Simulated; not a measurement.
# Th4Te4, PBEsol: a self-consistent calculation at fixed positions

Program: an electronic-structure code (development build), plane waves with its own PAW datasets. The cell is strained, with displaced atoms. It was generated, and needn't be a real material.

## Input

Lengths are in Å, energies in eV and positions fractional. Keys for the starting density, mixing and convergence are left out.

```yaml
crystal:
  lattice:
    - [8.067392, 3.519726, 0.107123]
    - [-0.1738, 7.387052, -0.065718]
    - [0.069991, -0.032859, 3.864749]
  atoms:
    - { symbol: Th, position: [0.992706, 0.997512, 0.965516] }
    - { symbol: Th, position: [0.010933, 0.509555, 0.005916] }
    - { symbol: Th, position: [0.511151, 0.254225, 0.987989] }
    - { symbol: Th, position: [0.507376, 0.746077, 0.999962] }
    - { symbol: Te, position: [0.279854, 0.118134, 0.54582] }
    - { symbol: Te, position: [0.254413, 0.634529, 0.419331] }
    - { symbol: Te, position: [0.733378, 0.36487, 0.501387] }
    - { symbol: Te, position: [0.751681, 0.889631, 0.488744] }
kpoints:
  mp_grid: { grid: [3, 3, 5], shift: [0.5, 0.0, 0.0] }
magnetization:
  spin_polarized: false
scf:
  occupations: { method: methfessel_paxton, width: 0.1417 }
  lower_state_search: "off"
hamiltonian:
  pseudopotentials: { kind: paw }
  xc: pbesol
basis:
  ecutwfc: 420
```

## Result

- Free energy: -79838.3900 eV per cell, -9979.7988 eV per atom (its zero depends on the PAW datasets)
- Energy extrapolated to zero smearing: -79838.3903 eV per cell
- Valence electrons: 112
- k-points at the start of the run: 23
- Spin: not polarised

Electrons near each atom are the smooth valence density's integral over a sphere (radii in Å: Th 1.40, Te 1.40). The spheres may overlap, only waves up to 11 Å⁻¹ are summed, and the values aren't ionic charges.

| Atom | Electrons |
|---|---|
| Th 1 | 8.55 |
| Th 2 | 8.52 |
| Th 3 | 8.63 |
| Th 4 | 8.56 |
| Te 5 | 14.22 |
| Te 6 | 14.25 |
| Te 7 | 14.26 |
| Te 8 | 14.25 |

Long-wave Fourier components of the smooth valence density, as its integral over the cell times exp(-iG·r), in electrons:

| h k l | d, Å | Re | Im |
|---|---|---|---|
| 1 0 0 | 8.144 | -4.56 | 1.13 |
| 0 1 0 | 6.838 | 2.14 | 0.14 |
| 1 1 0 | 6.614 | 2.87 | 5.16 |
| 1 -1 0 | 4.469 | -2.67 | -1.53 |
| 2 1 0 | 4.284 | -1.88 | 6.56 |
| 2 0 0 | 4.072 | -20.9 | 1.02 |
| 0 0 1 | 3.863 | -20.4 | -1.52 |
| 1 2 0 | 3.691 | -21.9 | 1.08 |
| 1 0 1 | 3.538 | 1.36 | -1.31 |
| 1 0 -1 | 3.444 | 4.60 | -1.44 |
| 0 2 0 | 3.419 | 0.12 | -0.59 |
| 0 1 -1 | 3.407 | -9.49 | -4.66 |
| 1 1 -1 | 3.336 | -5.77 | 3.52 |
| 1 1 1 | 3.335 | 4.63 | -5.41 |

This state isn't known to be the ground state.
